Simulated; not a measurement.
# ISr2N, a composed functional: a self-consistent calculation at fixed positions

Program: an electronic-structure code (development build), plane waves with its own PAW datasets. The cell matches entry 1528373 of the Crystallography Open Database, at 0.994 times its volume per atom.

## Input

Lengths are in Å, energies in eV and positions fractional. Keys for the starting density, mixing and convergence are left out.

```yaml
crystal:
  lattice:
    - [2.001204, 3.466186, 0.0]
    - [-2.001204, 3.466186, 0.0]
    - [-2.001204, 1.155392, 7.68944]
  atoms:
    - { symbol: I, position: [0.0, 0.0, 0.0] }
    - { symbol: Sr, position: [0.2764, 0.4472, 0.8292] }
    - { symbol: Sr, position: [0.7236, 0.5528, 0.1708] }
    - { symbol: "N", position: [0.5, 0.0, 0.5] }
kpoints:
  mp_grid: { grid: [5, 5, 3], shift: [0.0, 0.5, 0.0] }
magnetization:
  spin_polarized: false
scf:
  occupations: { method: fermi_dirac }
  lower_state_search: "off"
hamiltonian:
  pseudopotentials: { kind: paw }
  xc:
    exchange: { pbe: { weight: 1.0, kappa: 1.094, mu: 0.1629 } }
    correlation: lda
basis:
  ecutwfc: 420
```

## Result

- Free energy: -15013.6027 eV per cell, -3753.4007 eV per atom (its zero depends on the PAW datasets)
- Energy extrapolated to zero smearing: -15013.5215 eV per cell
- Valence electrons: 42
- k-points at the start of the run: 24
- Spin: not polarised

Electrons near each atom are the smooth valence density's integral over a sphere (radii in Å: I 1.40, Sr 1.40, N 1.02). The spheres may overlap, only waves up to 11 Å⁻¹ are summed, and the values aren't ionic charges.

| Atom | Electrons |
|---|---|
| I 1 | 15.79 |
| Sr 2 | 8.46 |
| Sr 3 | 8.46 |
| N 4 | 4.26 |

Long-wave Fourier components of the smooth valence density, as its integral over the cell times exp(-iG·r), in electrons:

| h k l | d, Å | Re | Im |
|---|---|---|---|
| 0 0 1 | 7.689 | 18.8 | 0.00 |
| 0 0 2 | 3.845 | 9.93 | 0.00 |
| 0 1 1 | 3.428 | 5.65 | 0.00 |
| 1 0 0 | 3.428 | 5.65 | 0.00 |
| 1 1 0 | 3.428 | 5.65 | 0.00 |
| 0 1 0 | 3.320 | 4.80 | 0.00 |
| 1 0 -1 | 3.320 | 4.80 | 0.00 |
| 1 1 1 | 3.320 | 4.80 | 0.00 |
| 0 1 2 | 2.971 | 20.6 | 0.00 |
| 1 0 1 | 2.971 | 20.6 | 0.00 |
| 1 1 -1 | 2.971 | 20.6 | 0.00 |
| 0 1 -1 | 2.771 | 0.19 | 0.00 |
| 1 0 -2 | 2.771 | 0.20 | 0.00 |
| 1 1 2 | 2.771 | 0.20 | 0.00 |

This state isn't known to be the ground state.
